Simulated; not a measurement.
# Ca3Ga7Tl2, PBE: a self-consistent calculation at fixed positions

Program: an electronic-structure code (development build), plane waves with its own PAW datasets. The cell is a known structure type with other elements put in, then strained and with its atoms displaced. It was generated, and needn't be a real material.

## Input

Lengths are in Å, energies in eV and positions fractional. Keys for the starting density, mixing and convergence are left out.

```yaml
crystal:
  lattice:
    - [2.967471, 4.974469, -0.06211]
    - [-3.136465, 5.072038, -0.034166]
    - [0.011885, -3.437246, 9.352301]
  atoms:
    - { symbol: Ca, position: [0.156976, 0.09836, 0.453124] }
    - { symbol: Ca, position: [0.833834, 0.860187, 0.56729] }
    - { symbol: Ga, position: [0.555537, 0.60376, 0.271566] }
    - { symbol: Ga, position: [0.05926, 0.585703, 0.241343] }
    - { symbol: Ga, position: [0.614543, 0.107535, 0.273322] }
    - { symbol: Ga, position: [0.978125, 0.3721, 0.771022] }
    - { symbol: Ga, position: [0.48345, 0.394371, 0.749485] }
    - { symbol: Ga, position: [0.449648, 0.907205, 0.778544] }
    - { symbol: Ga, position: [0.470637, 0.590434, 0.49706] }
    - { symbol: Ca, position: [0.969263, 0.009755, 0.972868] }
    - { symbol: Tl, position: [0.295891, 0.382614, 0.026962] }
    - { symbol: Tl, position: [0.659683, 0.694176, 0.990019] }
kpoints:
  mp_grid: { grid: [4, 4, 2], shift: [0.5, 0.0, 0.0] }
magnetization:
  spin_polarized: false
scf:
  occupations: { method: fermi_dirac }
  lower_state_search: "off"
hamiltonian:
  pseudopotentials: { kind: paw }
  xc: pbe
basis:
  ecutwfc: 420
```

## Result

- Free energy: -54820.7633 eV per cell, -4568.3969 eV per atom (its zero depends on the PAW datasets)
- Energy extrapolated to zero smearing: -54820.6576 eV per cell
- Valence electrons: 147
- k-points at the start of the run: 16
- Spin: not polarised

Electrons near each atom are the smooth valence density's integral over a sphere (radii in Å: Ca 1.40, Ga 1.40, Tl 1.40). The spheres may overlap, only waves up to 11 Å⁻¹ are summed, and the values aren't ionic charges.

| Atom | Electrons |
|---|---|
| Ca 1 | 8.44 |
| Ca 2 | 8.40 |
| Ga 3 | 11.97 |
| Ga 4 | 11.93 |
| Ga 5 | 11.82 |
| Ga 6 | 11.92 |
| Ga 7 | 11.86 |
| Ga 8 | 12.00 |
| Ga 9 | 11.97 |
| Ca 10 | 8.35 |
| Tl 11 | 11.51 |
| Tl 12 | 11.47 |

Long-wave Fourier components of the smooth valence density, as its integral over the cell times exp(-iG·r), in electrons:

| h k l | d, Å | Re | Im |
|---|---|---|---|
| 0 0 1 | 9.319 | 4.32 | 1.12 |
| 0 1 0 | 5.198 | -18.6 | 6.57 |
| 1 0 0 | 5.039 | -23.0 | 2.53 |
| 1 1 -1 | 4.958 | -30.5 | 6.39 |
| 0 1 -1 | 4.952 | -13.3 | -9.54 |
| 1 0 -1 | 4.852 | 2.33 | 0.61 |
| 1 1 0 | 4.696 | -3.64 | -2.18 |
| 0 0 2 | 4.659 | -15.8 | 11.0 |
| 0 1 1 | 4.216 | 5.23 | 0.56 |
| 1 1 -2 | 4.115 | -5.10 | -7.68 |
| 1 0 1 | 4.105 | 8.56 | -0.03 |
| 0 1 -2 | 3.847 | 8.18 | 5.16 |
| 1 0 -2 | 3.818 | 10.2 | -0.59 |
| 1 1 1 | 3.700 | 3.02 | 1.81 |

This state isn't known to be the ground state.
